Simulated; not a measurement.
# I2TiF6, PBE: a self-consistent calculation at fixed positions

Program: an electronic-structure code (development build), plane waves with its own PAW datasets. The cell is a known structure type with other elements put in, at an estimated volume. It was generated, and needn't be a real material.

## Input

Lengths are in Å, energies in eV and positions fractional. Keys for the starting density, mixing and convergence are left out.

```yaml
crystal:
  lattice:
    - [2.911775, 5.04334, 0.0]
    - [-2.911775, 5.04334, 0.0]
    - [0.0, 0.0, 4.735175]
  atoms:
    - { symbol: I, position: [0.33333, 0.33334, 0.69254] }
    - { symbol: I, position: [0.66667, 0.66666, 0.30746] }
    - { symbol: Ti, position: [0.0, 0.0, 0.0] }
    - { symbol: F, position: [0.15549, 0.1555, 0.22237] }
    - { symbol: F, position: [0.68901, 0.15549, 0.22237] }
    - { symbol: F, position: [0.1555, 0.68901, 0.22237] }
    - { symbol: F, position: [0.31099, 0.8445, 0.77763] }
    - { symbol: F, position: [0.8445, 0.84451, 0.77763] }
    - { symbol: F, position: [0.84451, 0.31099, 0.77763] }
kpoints:
  mp_grid: { grid: [4, 4, 4], shift: [0.0, 0.0, 0.0] }
magnetization:
  spin_polarized: false
scf:
  occupations: { method: fermi_dirac }
  lower_state_search: "off"
hamiltonian:
  pseudopotentials: { kind: paw }
  xc: pbe
basis:
  ecutwfc: 420
```

## Result

- Free energy: -22375.2518 eV per cell, -2486.1391 eV per atom (its zero depends on the PAW datasets)
- Energy extrapolated to zero smearing: -22375.0761 eV per cell
- Valence electrons: 88
- k-points at the start of the run: 13
- Spin: not polarised

Electrons near each atom are the smooth valence density's integral over a sphere (radii in Å: I 1.40, Ti 1.40, F 0.96). The spheres may overlap, only waves up to 11 Å⁻¹ are summed, and the values aren't ionic charges.

| Atom | Electrons |
|---|---|
| I 1 | 14.70 |
| I 2 | 14.70 |
| Ti 3 | 12.27 |
| F 4 | 6.68 |
| F 5 | 6.68 |
| F 6 | 6.68 |
| F 7 | 6.68 |
| F 8 | 6.68 |
| F 9 | 6.68 |

Long-wave Fourier components of the smooth valence density, as its integral over the cell times exp(-iG·r), in electrons:

| h k l | d, Å | Re | Im |
|---|---|---|---|
| 0 1 0 | 5.043 | 5.47 | 0.00 |
| 1 0 0 | 5.043 | 5.47 | 0.00 |
| 1 1 0 | 5.043 | 5.47 | 0.00 |
| 0 0 1 | 4.735 | 6.46 | 0.00 |
| 0 1 1 | 3.452 | 22.8 | 0.00 |
| 0 1 -1 | 3.452 | 3.59 | 0.00 |
| 1 0 1 | 3.452 | 22.8 | 0.00 |
| 1 0 -1 | 3.452 | 3.59 | 0.00 |
| 1 1 1 | 3.452 | 3.59 | 0.00 |
| 1 1 -1 | 3.452 | 22.8 | 0.00 |
| 1 2 0 | 2.912 | 16.2 | 0.00 |
| 1 -1 0 | 2.912 | 16.2 | 0.00 |
| 2 1 0 | 2.912 | 16.2 | 0.00 |
| 0 2 0 | 2.522 | -16.7 | 0.00 |

This state isn't known to be the ground state.
